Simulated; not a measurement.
# O8Cd2Mo2, a composed functional: a self-consistent calculation at fixed positions

Program: an electronic-structure code (development build), plane waves with its own PAW datasets. The cell matches entry 1542180 of the Crystallography Open Database, at 1.006 times its volume per atom.

## Input

Lengths are in Å, energies in eV and positions fractional. Keys for the starting density, mixing and convergence are left out.

```yaml
crystal:
  lattice:
    - [-2.59048626, 2.59048626, 5.60687452]
    - [2.59048626, -2.59048626, 5.60687452]
    - [2.59048626, 2.59048626, -5.60687452]
  atoms:
    - { symbol: O, position: [0.235, 0.345, 0.39] }
    - { symbol: O, position: [0.095, 0.205, 0.61] }
    - { symbol: O, position: [0.955, 0.845, 0.61] }
    - { symbol: O, position: [0.595, 0.485, 0.39] }
    - { symbol: O, position: [0.515, 0.905, 0.11] }
    - { symbol: O, position: [0.655, 0.045, 0.89] }
    - { symbol: O, position: [0.795, 0.405, 0.89] }
    - { symbol: O, position: [0.155, 0.765, 0.11] }
    - { symbol: Cd, position: [0.5, 0.5, 0.0] }
    - { symbol: Cd, position: [0.25, 0.75, 0.5] }
    - { symbol: Mo, position: [0.0, 0.0, 0.0] }
    - { symbol: Mo, position: [0.75, 0.25, 0.5] }
kpoints:
  mp_grid: { grid: [4, 4, 5], shift: [0.0, 0.0, 0.0] }
magnetization:
  spin_polarized: false
scf:
  occupations: { method: fermi_dirac }
  lower_state_search: "off"
hamiltonian:
  pseudopotentials: { kind: paw }
  xc: { exchange: r2scan, correlation: pbe }
basis:
  ecutwfc: 500
```

## Result

- Free energy: -31020.5780 eV per cell, -2585.0482 eV per atom (its zero depends on the PAW datasets)
- Energy extrapolated to zero smearing: -31020.5780 eV per cell
- Valence electrons: 116
- k-points at the start of the run: 42
- Spin: not polarised

Electrons near each atom are the smooth valence density's integral over a sphere (radii in Å: O 0.95, Cd 1.40, Mo 1.40). The spheres may overlap, only waves up to 11 Å⁻¹ are summed, and the values aren't ionic charges.

| Atom | Electrons |
|---|---|
| O 1 | 5.74 |
| O 2 | 5.74 |
| O 3 | 5.74 |
| O 4 | 5.74 |
| O 5 | 5.74 |
| O 6 | 5.74 |
| O 7 | 5.74 |
| O 8 | 5.74 |
| Cd 9 | 18.54 |
| Cd 10 | 18.54 |
| Mo 11 | 13.72 |
| Mo 12 | 13.72 |

Long-wave Fourier components of the smooth valence density, as its integral over the cell times exp(-iG·r), in electrons:

| h k l | d, Å | Re | Im |
|---|---|---|---|
| 0 1 0 | 4.703 | -4.41 | 4.41 |
| 0 1 -1 | 4.703 | -4.41 | -4.41 |
| 1 0 0 | 4.703 | -4.41 | -4.41 |
| 1 0 -1 | 4.703 | -4.41 | 4.41 |
| 0 2 -1 | 3.067 | 42.4 | 0.00 |
| 1 1 0 | 3.067 | 42.4 | 0.00 |
| 2 0 -1 | 3.067 | 42.4 | 0.00 |
| 1 1 -2 | 3.067 | 42.4 | 0.00 |
| 1 2 -2 | 3.031 | -1.64 | 1.64 |
| 1 2 -1 | 3.031 | -1.64 | -1.64 |
| 2 1 -1 | 3.031 | -1.64 | 1.64 |
| 2 1 -2 | 3.031 | -1.64 | -1.64 |
| 2 2 -2 | 2.803 | 14.6 | 0.00 |
| 1 -1 1 | 2.591 | 17.9 | 0.00 |

This state isn't known to be the ground state.
